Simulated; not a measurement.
# In2Te4K2, r2SCAN: a self-consistent calculation at fixed positions

Program: an electronic-structure code (development build), plane waves with its own PAW datasets. The cell is a known structure type with other elements put in, at an estimated volume, with no exact symmetry. It was generated, and needn't be a real material.

## Input

Lengths are in Å, energies in eV and positions fractional. Keys for the starting density, mixing and convergence are left out.

```yaml
crystal:
  lattice:
    - [-4.28730899, 4.31531929, 3.55909398]
    - [4.41332292, -4.26607796, 3.64760582]
    - [4.34799914, 4.32676812, -3.50232289]
  atoms:
    - { symbol: In, position: [0.776235, 0.261368, 0.501941] }
    - { symbol: In, position: [0.244068, 0.764414, 0.494265] }
    - { symbol: Te, position: [0.689516, 0.161155, 0.833869] }
    - { symbol: Te, position: [0.188745, 0.327022, 0.513307] }
    - { symbol: Te, position: [0.320547, 0.84891, 0.142191] }
    - { symbol: Te, position: [0.804768, 0.66711, 0.496295] }
    - { symbol: K, position: [0.262863, 0.293273, 0.008681] }
    - { symbol: K, position: [0.751655, 0.7548, 0.035263] }
kpoints:
  mp_grid: { grid: [3, 3, 3], shift: [0.5, 0.0, 0.5] }
magnetization:
  spin_polarized: false
scf:
  occupations: { method: cold, width: 0.1734 }
  lower_state_search: "off"
hamiltonian:
  pseudopotentials: { kind: paw }
  xc: r2scan
basis:
  ecutwfc: 500
```

## Result

- Free energy: -42294.6737 eV per cell, -5286.8342 eV per atom (its zero depends on the PAW datasets)
- Energy extrapolated to zero smearing: -42294.6737 eV per cell
- Valence electrons: 108
- k-points at the start of the run: 14
- Spin: not polarised

Electrons near each atom are the smooth valence density's integral over a sphere (radii in Å: In 1.40, Te 1.40, K 1.40). The spheres may overlap, only waves up to 11 Å⁻¹ are summed, and the values aren't ionic charges.

| Atom | Electrons |
|---|---|
| In 1 | 11.46 |
| In 2 | 11.37 |
| Te 3 | 14.18 |
| Te 4 | 14.16 |
| Te 5 | 14.14 |
| Te 6 | 14.15 |
| K 7 | 7.83 |
| K 8 | 7.83 |

Long-wave Fourier components of the smooth valence density, as the integral over the cell of the density times exp(-iG·r), in electrons:

| h k l | d, Å | Re | Im |
|---|---|---|---|
| 0 0 1 | 6.193 | -19.4 | -0.31 |
| 1 -1 0 | 6.109 | -16.5 | 1.23 |
| 0 1 0 | 5.658 | 0.49 | -0.47 |
| 1 0 0 | 5.569 | 0.48 | 0.42 |
| 0 1 -1 | 5.498 | -1.88 | 1.75 |
| 1 0 -1 | 5.473 | -0.10 | -2.11 |
| 1 -1 -1 | 4.378 | 7.19 | 3.52 |
| 1 -1 1 | 4.320 | -1.88 | -0.68 |
| 1 1 -1 | 3.602 | 15.1 | 1.84 |
| 0 1 1 | 3.502 | 32.4 | 0.92 |
| 1 0 1 | 3.466 | -28.9 | -0.83 |
| 1 -2 0 | 3.454 | -39.5 | -0.91 |
| 1 -2 1 | 3.403 | 23.6 | -0.61 |
| 1 0 -2 | 3.397 | 28.6 | -3.61 |

This state isn't known to be the ground state.
